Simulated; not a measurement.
# SnLuPd2, a composed functional: a self-consistent calculation at fixed positions

Program: an electronic-structure code (development build), plane waves with its own PAW datasets. The cell is strained, with displaced atoms. It was generated, and needn't be a real material.

## Input

Lengths are in Å, energies in eV and positions fractional. Keys for the starting density, mixing and convergence are left out.

```yaml
crystal:
  lattice:
    - [-0.086505, 3.340196, 3.351225]
    - [3.345493, 0.000597, 3.264122]
    - [3.409705, 3.317305, -0.063614]
  atoms:
    - { symbol: Sn, position: [0.453157, 0.511823, 0.496117] }
    - { symbol: Lu, position: [0.988954, 0.015512, 0.978198] }
    - { symbol: Pd, position: [0.226094, 0.228408, 0.286579] }
    - { symbol: Pd, position: [0.753811, 0.759834, 0.757516] }
kpoints:
  mp_grid: { grid: [5, 5, 5], shift: [0.5, 0.5, 0.0] }
magnetization:
  spin_polarized: false
scf:
  occupations: { method: fermi_dirac }
  lower_state_search: "off"
hamiltonian:
  pseudopotentials: { kind: paw }
  xc: { exchange: { rpw86: 0.32, b88: 0.68 }, correlation: vwn5 }
basis:
  ecutwfc: 420
```

## Result

- Free energy: -35079.0553 eV per cell, -8769.7638 eV per atom (its zero depends on the PAW datasets)
- Energy extrapolated to zero smearing: -35079.0230 eV per cell
- Valence electrons: 75
- k-points at the start of the run: 63
- Spin: not polarised

Electrons near each atom are the smooth valence density's integral over a sphere (radii in Å: Sn 1.40, Lu 1.40, Pd 1.40). The spheres may overlap, only waves up to 11 Å⁻¹ are summed, and the values aren't ionic charges.

| Atom | Electrons |
|---|---|
| Sn 1 | 12.38 |
| Lu 2 | 22.99 |
| Pd 3 | 17.43 |
| Pd 4 | 17.42 |

Long-wave Fourier components of the smooth valence density, as its integral over the cell times exp(-iG·r), in electrons:

| h k l | d, Å | Re | Im |
|---|---|---|---|
| 1 0 0 | 3.957 | 12.5 | -1.38 |
| 0 0 1 | 3.921 | 6.97 | 2.80 |
| 1 1 1 | 3.825 | 7.19 | -0.15 |
| 0 1 0 | 3.824 | 12.3 | -1.07 |
| 0 1 1 | 3.418 | 1.89 | 2.91 |
| 1 1 0 | 3.337 | 2.13 | -1.06 |
| 1 0 1 | 3.328 | 1.03 | 8.47 |
| 1 0 -1 | 2.443 | 40.0 | 4.57 |
| 1 -1 0 | 2.392 | 39.5 | 5.27 |
| 1 1 2 | 2.377 | 38.8 | 1.96 |
| 2 1 1 | 2.365 | 38.1 | 6.31 |
| 0 1 -1 | 2.349 | 38.3 | -0.82 |
| 1 2 1 | 2.336 | 38.6 | 1.21 |
| 1 -1 -1 | 2.083 | 6.67 | -1.69 |

This state isn't known to be the ground state.
